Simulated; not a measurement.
# Gd, a composed functional: a self-consistent calculation at fixed positions

Program: an electronic-structure code (development build), plane waves with its own PAW datasets. The system is an isolated atom, molecule or cluster in a periodic box.

## Input

Lengths are in Å, energies in eV and positions fractional. Keys for the starting density, mixing and convergence are left out.

```yaml
crystal:
  lattice:
    - [7.889282, 0.0, 0.0]
    - [0.0, 7.889282, 0.0]
    - [0.0, 0.0, 7.889282]
  atoms:
    - { symbol: Gd, position: [0.5, 0.5, 0.5], spin: 7.0 }
kpoints:
  mp_grid: { grid: [1, 1, 1], shift: [0.0, 0.0, 0.0] }
magnetization:
  spin_polarized: true
scf:
  occupations: { method: gaussian, width: 0.0107 }
hamiltonian:
  pseudopotentials: { kind: paw }
  xc: { exchange: r2scan, correlation: pbe }
basis:
  ecutwfc: 500
total_charge: 1
```

## Result

- Free energy: -9338.4264 eV per cell, -9338.4264 eV per atom (its zero depends on the PAW datasets)
- Energy extrapolated to zero smearing: -9338.4264 eV per cell
- Valence electrons: 17
- k-points at the start of the run: 1 (the crystal's symmetry wasn't imposed)
- Spin: collinear
- Total spin moment of the cell: about 9.0 μB

Electrons near each atom are the smooth valence density's integral over a sphere (radii in Å: Gd 1.40). The spheres may overlap, only waves up to 11 Å⁻¹ are summed, and the values aren't ionic charges. The spin moments are the program's own, from other spheres that don't overlap.

| Atom | Electrons | Spin moment, μB |
|---|---|---|
| Gd 1 | 15.55 | 8.96 |

Long-wave Fourier components of the smooth valence density, as its integral over the cell times exp(-iG·r), in electrons:

| h k l | d, Å | Re | Im |
|---|---|---|---|
| 0 0 1 | 7.889 | -15.5 | 0.00 |
| 0 1 0 | 7.889 | -15.5 | 0.00 |
| 1 0 0 | 7.889 | -15.9 | 0.00 |
| 0 1 1 | 5.579 | 14.2 | 0.00 |
| 0 1 -1 | 5.579 | 14.2 | 0.00 |
| 1 0 1 | 5.579 | 14.6 | 0.00 |
| 1 0 -1 | 5.579 | 14.6 | 0.00 |
| 1 1 0 | 5.579 | 14.6 | 0.00 |
| 1 -1 0 | 5.579 | 14.6 | 0.00 |
| 1 1 1 | 4.555 | -13.4 | 0.00 |
| 1 1 -1 | 4.555 | -13.4 | 0.00 |
| 1 -1 1 | 4.555 | -13.4 | 0.00 |
| 1 -1 -1 | 4.555 | -13.4 | 0.00 |
| 0 0 2 | 3.945 | 12.4 | 0.00 |

This state isn't known to be the ground state.
